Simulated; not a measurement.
# Rb2CdC2, r2SCAN: a self-consistent calculation at fixed positions

Program: an electronic-structure code (development build), plane waves with its own PAW datasets. The cell is a known structure type with other elements put in, at an estimated volume. It was generated, and needn't be a real material.

## Input

Lengths are in Å, energies in eV and positions fractional. Keys for the starting density, mixing and convergence are left out.

```yaml
crystal:
  lattice:
    - [-3.319739, 3.319739, 3.320474]
    - [3.319739, -3.319739, 3.320474]
    - [3.319739, 3.319739, -3.320474]
  atoms:
    - { symbol: Rb, position: [0.75, 0.25, 0.5] }
    - { symbol: Rb, position: [0.25, 0.75, 0.5] }
    - { symbol: Cd, position: [0.5, 0.5, 0.0] }
    - { symbol: C, position: [0.89724, 0.89724, 0.0] }
    - { symbol: C, position: [0.10276, 0.10276, 0.0] }
kpoints:
  mp_grid: { grid: [4, 4, 4], shift: [0.5, 0.5, 0.5] }
magnetization:
  spin_polarized: false
scf:
  occupations: { method: fermi_dirac }
  lower_state_search: "off"
hamiltonian:
  pseudopotentials: { kind: paw }
  xc: r2scan
basis:
  ecutwfc: 500
```

## Result

- Free energy: -15323.9466 eV per cell, -3064.7893 eV per atom (its zero depends on the PAW datasets)
- Energy extrapolated to zero smearing: -15323.9174 eV per cell
- Valence electrons: 46
- k-points at the start of the run: 11
- Spin: not polarised

Electrons near each atom are the smooth valence density's integral over a sphere (radii in Å: Rb 1.40, Cd 1.40, C 1.06). The spheres may overlap, only waves up to 11 Å⁻¹ are summed, and the values aren't ionic charges.

| Atom | Electrons |
|---|---|
| Rb 1 | 7.46 |
| Rb 2 | 7.46 |
| Cd 3 | 18.69 |
| C 4 | 3.86 |
| C 5 | 3.86 |

Long-wave Fourier components of the smooth valence density, as its integral over the cell times exp(-iG·r), in electrons:

| h k l | d, Å | Re | Im |
|---|---|---|---|
| 0 1 0 | 4.695 | -11.5 | 0.00 |
| 0 1 -1 | 4.695 | -11.5 | 0.00 |
| 1 0 0 | 4.695 | -11.5 | 0.00 |
| 1 0 -1 | 4.695 | -11.5 | 0.00 |
| 1 -1 0 | 4.695 | 11.1 | 0.00 |
| 0 0 1 | 4.695 | 11.1 | 0.00 |
| 1 1 -1 | 3.321 | 6.36 | 0.00 |
| 1 -1 1 | 3.320 | 28.9 | 0.00 |
| 1 -1 -1 | 3.320 | 28.9 | 0.00 |
| 0 2 -1 | 2.711 | 20.8 | 0.00 |
| 1 1 0 | 2.711 | 20.8 | 0.00 |
| 1 1 -2 | 2.711 | 20.8 | 0.00 |
| 2 0 -1 | 2.711 | 20.8 | 0.00 |
| 0 1 1 | 2.711 | -9.35 | 0.00 |

This state isn't known to be the ground state.
